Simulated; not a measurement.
# SrSnHGa5Si2Pr2, PBE: a self-consistent calculation at fixed positions

Program: an electronic-structure code (development build), plane waves with its own PAW datasets. The cell is a stack of two films. It was generated, and needn't be a real material.

## Input

Lengths are in Å, energies in eV and positions fractional. Keys for the starting density, mixing and convergence are left out.

```yaml
crystal:
  lattice:
    - [5.331421, 0.007652, -0.024547]
    - [-0.010946, -7.678747, 0.055494]
    - [-0.034188, -0.054031, 7.441494]
  atoms:
    - { symbol: Sr, position: [0.528876, 0.789325, 0.148001] }
    - { symbol: Sn, position: [0.013349, 0.455201, 0.153195] }
    - { symbol: H, position: [0.502415, 0.13846, 0.159517] }
    - { symbol: Ga, position: [0.157336, 0.147932, 0.15664] }
    - { symbol: Si, position: [0.098997, 0.869365, 0.520084] }
    - { symbol: Si, position: [0.605372, 0.093586, 0.534396] }
    - { symbol: Ga, position: [0.8269, 0.986994, 0.810799] }
    - { symbol: Ga, position: [0.339732, 0.971474, 0.817847] }
    - { symbol: Ga, position: [0.099163, 0.663157, 0.820462] }
    - { symbol: Ga, position: [0.60437, 0.295199, 0.813099] }
    - { symbol: Pr, position: [0.088366, 0.299041, 0.526109] }
    - { symbol: Pr, position: [0.599083, 0.658563, 0.521221] }
kpoints:
  mp_grid: { grid: [4, 3, 3], shift: [0.0, 0.5, 0.5] }
magnetization:
  spin_polarized: false
scf:
  occupations: { method: fermi_dirac }
  lower_state_search: "off"
hamiltonian:
  pseudopotentials: { kind: paw }
  xc: pbe
basis:
  ecutwfc: 420
```

## Result

- Free energy: -43637.7919 eV per cell, -3636.4827 eV per atom (its zero depends on the PAW datasets)
- Energy extrapolated to zero smearing: -43637.2497 eV per cell
- Valence electrons: 124
- k-points at the start of the run: 19
- Spin: not polarised

Electrons near each atom are the smooth valence density's integral over a sphere (radii in Å: Sr 1.40, Sn 1.40, H 0.66, Ga 1.40, Si 1.40, Pr 1.40). The spheres may overlap, only waves up to 11 Å⁻¹ are summed, and the values aren't ionic charges.

| Atom | Electrons |
|---|---|
| Sr 1 | 8.05 |
| Sn 2 | 12.29 |
| H 3 | 0.59 |
| Ga 4 | 11.94 |
| Si 5 | 3.05 |
| Si 6 | 3.16 |
| Ga 7 | 12.08 |
| Ga 8 | 12.07 |
| Ga 9 | 11.82 |
| Ga 10 | 11.80 |
| Pr 11 | 10.42 |
| Pr 12 | 10.44 |

Long-wave Fourier components of the smooth valence density, as its integral over the cell times exp(-iG·r), in electrons:

| h k l | d, Å | Re | Im |
|---|---|---|---|
| 0 1 0 | 7.678 | 7.74 | -4.51 |
| 0 0 1 | 7.441 | 10.5 | 20.7 |
| 0 1 1 | 5.382 | 1.84 | 12.2 |
| 1 0 0 | 5.331 | 9.41 | -7.70 |
| 0 1 -1 | 5.305 | 13.9 | -14.8 |
| 1 -1 0 | 4.385 | -7.67 | 5.10 |
| 1 1 0 | 4.373 | -12.9 | -11.6 |
| 1 0 -1 | 4.353 | 12.7 | 2.47 |
| 1 0 1 | 4.315 | -3.68 | -13.7 |
| 0 2 0 | 3.839 | -2.18 | -3.20 |
| 1 -1 -1 | 3.804 | -29.7 | 3.85 |
| 1 1 1 | 3.772 | -27.5 | 27.6 |
| 1 1 -1 | 3.769 | 25.6 | -13.6 |
| 1 -1 1 | 3.752 | 2.94 | -20.9 |

This state isn't known to be the ground state.
